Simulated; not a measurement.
# H4O4In4Br4, a composed functional: a self-consistent calculation at fixed positions

Program: an electronic-structure code (development build), plane waves with its own PAW datasets. The cell is a known structure type with other elements put in, at an estimated volume. It was generated, and needn't be a real material.

## Input

Lengths are in Å, energies in eV and positions fractional. Keys for the starting density, mixing and convergence are left out.

```yaml
crystal:
  lattice:
    - [7.274043, 0.0, 0.0]
    - [0.0, 4.023583, 0.0]
    - [0.0, 0.0, 9.862994]
  atoms:
    - { symbol: H, position: [0.2985, 0.25, 0.3863] }
    - { symbol: H, position: [0.2015, 0.75, 0.8863] }
    - { symbol: H, position: [0.7985, 0.25, 0.1137] }
    - { symbol: H, position: [0.7015, 0.75, 0.6137] }
    - { symbol: O, position: [0.379, 0.25, 0.4617] }
    - { symbol: O, position: [0.121, 0.75, 0.9617] }
    - { symbol: O, position: [0.879, 0.25, 0.0383] }
    - { symbol: O, position: [0.621, 0.75, 0.5383] }
    - { symbol: In, position: [0.1941, 0.25, 0.0832] }
    - { symbol: In, position: [0.3059, 0.75, 0.5832] }
    - { symbol: In, position: [0.6941, 0.25, 0.4168] }
    - { symbol: In, position: [0.8059, 0.75, 0.9168] }
    - { symbol: Br, position: [0.0536, 0.75, 0.32] }
    - { symbol: Br, position: [0.4464, 0.25, 0.82] }
    - { symbol: Br, position: [0.5536, 0.75, 0.18] }
    - { symbol: Br, position: [0.9464, 0.25, 0.68] }
kpoints:
  mp_grid: { grid: [3, 5, 2], shift: [0.5, 0.5, 0.5] }
magnetization:
  spin_polarized: false
scf:
  occupations: { method: fermi_dirac }
  lower_state_search: "off"
hamiltonian:
  pseudopotentials: { kind: paw }
  xc: { exchange: b88, correlation: none }
basis:
  ecutwfc: 420
```

## Result

- Free energy: -35483.9394 eV per cell, -2217.7462 eV per atom (its zero depends on the PAW datasets)
- Energy extrapolated to zero smearing: -35483.8347 eV per cell
- Valence electrons: 108
- k-points at the start of the run: 6
- Spin: not polarised

Electrons near each atom are the smooth valence density's integral over a sphere (radii in Å: H 0.66, O 0.95, In 1.40, Br 1.40). The spheres may overlap, only waves up to 11 Å⁻¹ are summed, and the values aren't ionic charges.

| Atom | Electrons |
|---|---|
| H 1 | 1.11 |
| H 2 | 1.11 |
| H 3 | 1.11 |
| H 4 | 1.11 |
| O 5 | 5.82 |
| O 6 | 5.82 |
| O 7 | 5.82 |
| O 8 | 5.82 |
| In 9 | 11.20 |
| In 10 | 11.20 |
| In 11 | 11.20 |
| In 12 | 11.20 |
| Br 13 | 6.01 |
| Br 14 | 6.01 |
| Br 15 | 6.01 |
| Br 16 | 6.01 |

Long-wave Fourier components of the smooth valence density, as its integral over the cell times exp(-iG·r), in electrons:

| h k l | d, Å | Re | Im |
|---|---|---|---|
| 1 0 1 | 5.854 | 20.4 | 0.00 |
| 1 0 -1 | 5.854 | 20.4 | 0.00 |
| 0 0 2 | 4.931 | 27.1 | 0.00 |
| 1 0 2 | 4.082 | -16.7 | 0.00 |
| 1 0 -2 | 4.082 | 16.7 | 0.00 |
| 0 1 1 | 3.725 | -9.65 | 0.00 |
| 0 1 -1 | 3.725 | 9.65 | 0.00 |
| 2 0 0 | 3.637 | -15.4 | 0.00 |
| 2 0 1 | 3.412 | -13.2 | 0.00 |
| 2 0 -1 | 3.412 | 13.2 | 0.00 |
| 1 1 1 | 3.316 | -13.9 | 0.00 |
| 1 1 -1 | 3.316 | -13.9 | 0.00 |
| 1 -1 1 | 3.316 | 13.9 | 0.00 |
| 1 -1 -1 | 3.316 | 13.9 | 0.00 |

This state isn't known to be the ground state.
